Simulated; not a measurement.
# Cu3VSe4, a composed functional: a self-consistent calculation at fixed positions

Program: an electronic-structure code (development build), plane waves with its own PAW datasets. The cell matches entry 8101225 of the Crystallography Open Database, at 0.985 times its volume per atom.

## Input

Lengths are in Å, energies in eV and positions fractional. Keys for the starting density, mixing and convergence are left out.

```yaml
crystal:
  lattice:
    - [5.534867, 0.0, 0.0]
    - [0.0, 5.534867, 0.0]
    - [0.0, 0.0, 5.534867]
  atoms:
    - { symbol: Cu, position: [0.0, 0.5, 0.5] }
    - { symbol: Cu, position: [0.5, 0.0, 0.5] }
    - { symbol: Cu, position: [0.5, 0.5, 0.0] }
    - { symbol: V, position: [0.5, 0.5, 0.5] }
    - { symbol: Se, position: [0.2554, 0.2554, 0.2554] }
    - { symbol: Se, position: [0.2554, 0.7446, 0.7446] }
    - { symbol: Se, position: [0.7446, 0.7446, 0.2554] }
    - { symbol: Se, position: [0.7446, 0.2554, 0.7446] }
kpoints:
  mp_grid: { grid: [2, 2, 2], shift: [0, 0, 0] }
magnetization:
  spin_polarized: false
scf:
  occupations: { method: fermi_dirac }
hamiltonian:
  pseudopotentials: { kind: paw }
  xc:
    exchange: pbe
    correlation: pbe
    exx: { coeff: 0.273, omega: 0.216 }
basis:
  ecutwfc: 420
```

## Result

The hybrid ran on the mesh above. Its free energy and density were then corrected to a 3×3×3 mesh, by adding the change that a PBE run showed between the two meshes.

- Free energy: -44670.4003 eV per cell, -5583.8000 eV per atom (its zero depends on the PAW datasets)
- Valence electrons: 134
- k-points at the start of the run: 4
- Spin: not polarised

Electrons near each atom are the smooth valence density's integral over a sphere (radii in Å: Cu 1.40, V 1.40, Se 1.40). The spheres may overlap, only waves up to 11 Å⁻¹ are summed, and the values aren't ionic charges.

| Atom | Electrons |
|---|---|
| Cu 1 | 18.80 |
| Cu 2 | 18.80 |
| Cu 3 | 18.80 |
| V 4 | 12.50 |
| Se 5 | 15.17 |
| Se 6 | 15.17 |
| Se 7 | 15.17 |
| Se 8 | 15.17 |

Long-wave Fourier components of the smooth valence density, as its integral over the cell times exp(-iG·r), in electrons:

| h k l | d, Å | Re | Im |
|---|---|---|---|
| 0 0 1 | 5.535 | -30.4 | 0.00 |
| 0 1 0 | 5.535 | -30.4 | 0.00 |
| 1 0 0 | 5.535 | -30.4 | 0.00 |
| 0 1 1 | 3.914 | -6.35 | 0.00 |
| 0 1 -1 | 3.914 | -6.35 | 0.00 |
| 1 0 1 | 3.914 | -6.35 | 0.00 |
| 1 0 -1 | 3.914 | -6.35 | 0.00 |
| 1 1 0 | 3.914 | -6.35 | 0.00 |
| 1 -1 0 | 3.914 | -6.35 | 0.00 |
| 1 1 1 | 3.196 | 36.4 | 45.1 |
| 1 1 -1 | 3.196 | 36.4 | -45.1 |
| 1 -1 1 | 3.196 | 36.4 | -45.1 |
| 1 -1 -1 | 3.196 | 36.4 | 45.1 |
| 0 0 2 | 2.767 | 8.87 | 0.00 |

This state isn't known to be the ground state.
